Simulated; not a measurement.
# C2NH4, PBE: a self-consistent calculation at fixed positions

Program: an electronic-structure code (development build), plane waves with its own PAW datasets. The system is an isolated atom, molecule or cluster in a periodic box.

## Input

Lengths are in Å, energies in eV and positions fractional. Keys for the starting density, mixing and convergence are left out.

```yaml
crystal:
  lattice:
    - [13.146612, 0.0, 0.0]
    - [0.0, 12.652778, 0.0]
    - [0.0, 0.0, 12.200736]
  atoms:
    - { symbol: C, position: [0.501612908, 0.555436865, 0.523741696], spin: 1.0 }
    - { symbol: C, position: [0.55640546, 0.464852419, 0.457083066], spin: 0.0 }
    - { symbol: "N", position: [0.412772046, 0.546811934, 0.553458224], spin: 0.0 }
    - { symbol: H, position: [0.618301993, 0.501366959, 0.411131199], spin: 0.0 }
    - { symbol: H, position: [0.501588689, 0.438542303, 0.397854243], spin: 0.0 }
    - { symbol: H, position: [0.579048551, 0.398241804, 0.507764676], spin: 0.0 }
    - { symbol: H, position: [0.381698007, 0.601758196, 0.602145757], spin: 0.0 }
kpoints:
  mp_grid: { grid: [1, 1, 1], shift: [0.0, 0.0, 0.0] }
magnetization:
  spin_polarized: true
scf:
  occupations: { method: fermi_dirac }
hamiltonian:
  pseudopotentials: { kind: paw }
  xc: pbe
basis:
  ecutwfc: 420
```

## Result

- Free energy: -947.7580 eV per cell, -135.3940 eV per atom (its zero depends on the PAW datasets)
- Energy extrapolated to zero smearing: -947.7575 eV per cell
- Valence electrons: 17
- k-points at the start of the run: 1
- Spin: collinear
- Total spin moment of the cell: about 1.0 μB

Electrons near each atom are the smooth valence density's integral over a sphere (radii in Å: C 1.06, N 1.02, H 0.66). The spheres may overlap, only waves up to 11 Å⁻¹ are summed, and the values aren't ionic charges. The spin moments are the program's own, from other spheres that don't overlap.

| Atom | Electrons | Spin moment, μB |
|---|---|---|
| C 1 | 4.50 | 0.16 |
| C 2 | 4.57 | 0.03 |
| N 3 | 5.46 | 0.05 |
| H 4 | 0.87 | 0.00 |
| H 5 | 0.89 | 0.01 |
| H 6 | 0.87 | 0.00 |
| H 7 | 0.97 | 0.02 |

Long-wave Fourier components of the smooth valence density, as its integral over the cell times exp(-iG·r), in electrons:

| h k l | d, Å | Re | Im |
|---|---|---|---|
| 1 0 0 | 13.147 | -15.0 | -0.71 |
| 0 1 0 | 12.653 | -15.5 | 1.53 |
| 0 0 1 | 12.201 | -15.5 | 0.68 |
| 1 1 0 | 9.116 | 15.2 | -0.66 |
| 1 -1 0 | 9.116 | 12.1 | 1.89 |
| 1 0 1 | 8.943 | 15.5 | 0.11 |
| 1 0 -1 | 8.943 | 11.9 | 1.09 |
| 0 1 1 | 8.783 | 12.9 | -1.93 |
| 0 1 -1 | 8.783 | 15.5 | -0.86 |
| 1 1 1 | 7.303 | -14.5 | 1.35 |
| 1 1 -1 | 7.303 | -13.4 | -0.04 |
| 1 -1 1 | 7.303 | -14.0 | -1.66 |
| 1 -1 -1 | 7.303 | -8.30 | -1.77 |
| 2 0 0 | 6.573 | 9.89 | 0.91 |

This state isn't known to be the ground state.
